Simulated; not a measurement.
# Nd2Co4, PBE +U: a self-consistent calculation at fixed positions

Program: an electronic-structure code (development build), plane waves with its own PAW datasets. The cell matches entry 1524420 of the Crystallography Open Database, at 1.038 times its volume per atom.

## Input

Lengths are in Å, energies in eV and positions fractional. Keys for the starting density, mixing and convergence are left out.

```yaml
crystal:
  lattice:
    - [0.0, 3.69539151, 3.69539151]
    - [3.69539151, 0.0, 3.69539151]
    - [3.69539151, 3.69539151, 0.0]
  atoms:
    - { symbol: Nd, position: [0.0, 0.0, 0.0] }
    - { symbol: Nd, position: [0.25, 0.25, 0.25] }
    - { symbol: Co, position: [0.625, 0.625, 0.625] }
    - { symbol: Co, position: [0.125, 0.625, 0.625] }
    - { symbol: Co, position: [0.625, 0.625, 0.125] }
    - { symbol: Co, position: [0.625, 0.125, 0.625] }
kpoints:
  mp_grid: { grid: [4, 4, 4], shift: [0.0, 0.0, 0.0] }
magnetization:
  spin_polarized: true
scf:
  occupations: { method: fermi_dirac, width: 0.1277 }
hamiltonian:
  pseudopotentials: { kind: paw }
  xc: pbe
  hubbard:
    projectors: all-electron-ortho-atomic
    sites:
      - { species: Co, l: d, u_eff: 1.52 }
      - { species: Nd, l: f, u_eff: 6.18 }
basis:
  ecutwfc: 420
```

## Result

- Free energy: -35161.2071 eV per cell, -5860.2012 eV per atom (its zero depends on the PAW datasets)
- Energy extrapolated to zero smearing: -35161.0683 eV per cell
- Valence electrons: 96
- k-points at the start of the run: 36 (the crystal's symmetry wasn't imposed)
- Spin: collinear
- Total spin moment of the cell: about -2.4 μB

Electrons near each atom are the smooth valence density's integral over a sphere (radii in Å: Nd 1.40, Co 1.39). The spheres may overlap, only waves up to 11 Å⁻¹ are summed, and the values aren't ionic charges. The spin moments are the program's own, from other spheres that don't overlap.

| Atom | Electrons | Spin moment, μB |
|---|---|---|
| Nd 1 | 11.68 | -3.33 |
| Nd 2 | 11.68 | -3.33 |
| Co 3 | 16.58 | 1.36 |
| Co 4 | 16.58 | 1.36 |
| Co 5 | 16.58 | 1.36 |
| Co 6 | 16.58 | 1.36 |

Long-wave Fourier components of the smooth valence density, as its integral over the cell times exp(-iG·r), in electrons:

| h k l | d, Å | Re | Im |
|---|---|---|---|
| 0 0 1 | 4.267 | -11.3 | 11.3 |
| 0 1 0 | 4.267 | -11.3 | 11.3 |
| 1 0 0 | 4.267 | -11.3 | 11.3 |
| 1 1 1 | 4.267 | -11.3 | -11.3 |
| 0 1 -1 | 2.613 | 10.6 | 0.00 |
| 1 0 -1 | 2.613 | 10.6 | 0.00 |
| 1 1 2 | 2.613 | 10.6 | 0.00 |
| 1 2 1 | 2.613 | 10.6 | 0.00 |
| 1 -1 0 | 2.613 | 10.6 | 0.00 |
| 2 1 1 | 2.613 | 10.6 | 0.00 |
| 0 1 2 | 2.228 | 18.8 | 18.8 |
| 0 2 1 | 2.228 | 18.8 | 18.8 |
| 1 0 2 | 2.228 | 18.8 | 18.8 |
| 1 1 -1 | 2.228 | 18.8 | -18.8 |

This state isn't known to be the ground state. An open f shell has many self-consistent states, and a run often ends in a higher one.
